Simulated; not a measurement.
# Hf2Te2Ge2, a composed functional: a self-consistent calculation at fixed positions

Program: an electronic-structure code (development build), plane waves with its own PAW datasets. The cell is strained, with displaced atoms. It was generated, and needn't be a real material.

## Input

Lengths are in Å, energies in eV and positions fractional. Keys for the starting density, mixing and convergence are left out.

```yaml
crystal:
  lattice:
    - [3.944402, -0.060689, -0.111169]
    - [-0.060689, 3.987203, -0.022608]
    - [-0.244169, -0.049655, 8.850986]
  atoms:
    - { symbol: Hf, position: [0.967289, 0.503343, 0.239786] }
    - { symbol: Hf, position: [0.492578, 0.062419, 0.778172] }
    - { symbol: Te, position: [0.007236, 0.534455, 0.607776] }
    - { symbol: Te, position: [0.525817, 0.000526, 0.394222] }
    - { symbol: Ge, position: [0.983976, 0.079851, 0.010104] }
    - { symbol: Ge, position: [0.562479, 0.524785, 0.024271] }
kpoints:
  mp_grid: { grid: [5, 5, 2], shift: [0.0, 0.5, 0.5] }
magnetization:
  spin_polarized: false
scf:
  occupations: { method: fermi_dirac }
  lower_state_search: "off"
hamiltonian:
  pseudopotentials: { kind: paw }
  xc:
    exchange: { pbe: { weight: 1.0, kappa: 0.47, mu: 0.1558 } }
    correlation: lyp
basis:
  ecutwfc: 420
```

## Result

- Free energy: -53566.9193 eV per cell, -8927.8199 eV per atom (its zero depends on the PAW datasets)
- Energy extrapolated to zero smearing: -53566.8962 eV per cell
- Valence electrons: 112
- k-points at the start of the run: 25
- Spin: not polarised

Electrons near each atom are the smooth valence density's integral over a sphere (radii in Å: Hf 1.40, Te 1.40, Ge 1.40). The spheres may overlap, only waves up to 11 Å⁻¹ are summed, and the values aren't ionic charges.

| Atom | Electrons |
|---|---|
| Hf 1 | 24.03 |
| Hf 2 | 23.80 |
| Te 3 | 14.16 |
| Te 4 | 14.17 |
| Ge 5 | 13.14 |
| Ge 6 | 13.21 |

Long-wave Fourier components of the smooth valence density, as its integral over the cell times exp(-iG·r), in electrons:

| h k l | d, Å | Re | Im |
|---|---|---|---|
| 0 0 1 | 8.840 | 9.02 | -3.06 |
| 0 0 2 | 4.420 | -12.6 | -0.41 |
| 0 1 0 | 3.986 | -2.56 | -8.53 |
| 1 0 0 | 3.938 | 0.56 | 9.88 |
| 1 0 -1 | 3.675 | -8.37 | 28.0 |
| 0 1 -1 | 3.651 | -5.61 | -31.2 |
| 0 1 1 | 3.616 | 6.62 | 17.9 |
| 1 0 1 | 3.525 | 5.55 | -19.1 |
| 1 0 -2 | 3.026 | 0.10 | 27.2 |
| 0 1 -2 | 2.979 | -2.38 | -24.6 |
| 0 0 3 | 2.947 | 13.9 | -4.09 |
| 0 1 2 | 2.942 | 5.89 | 30.4 |
| 1 0 2 | 2.862 | 0.31 | -22.0 |
| 1 -1 0 | 2.846 | -32.2 | -7.90 |

This state isn't known to be the ground state.
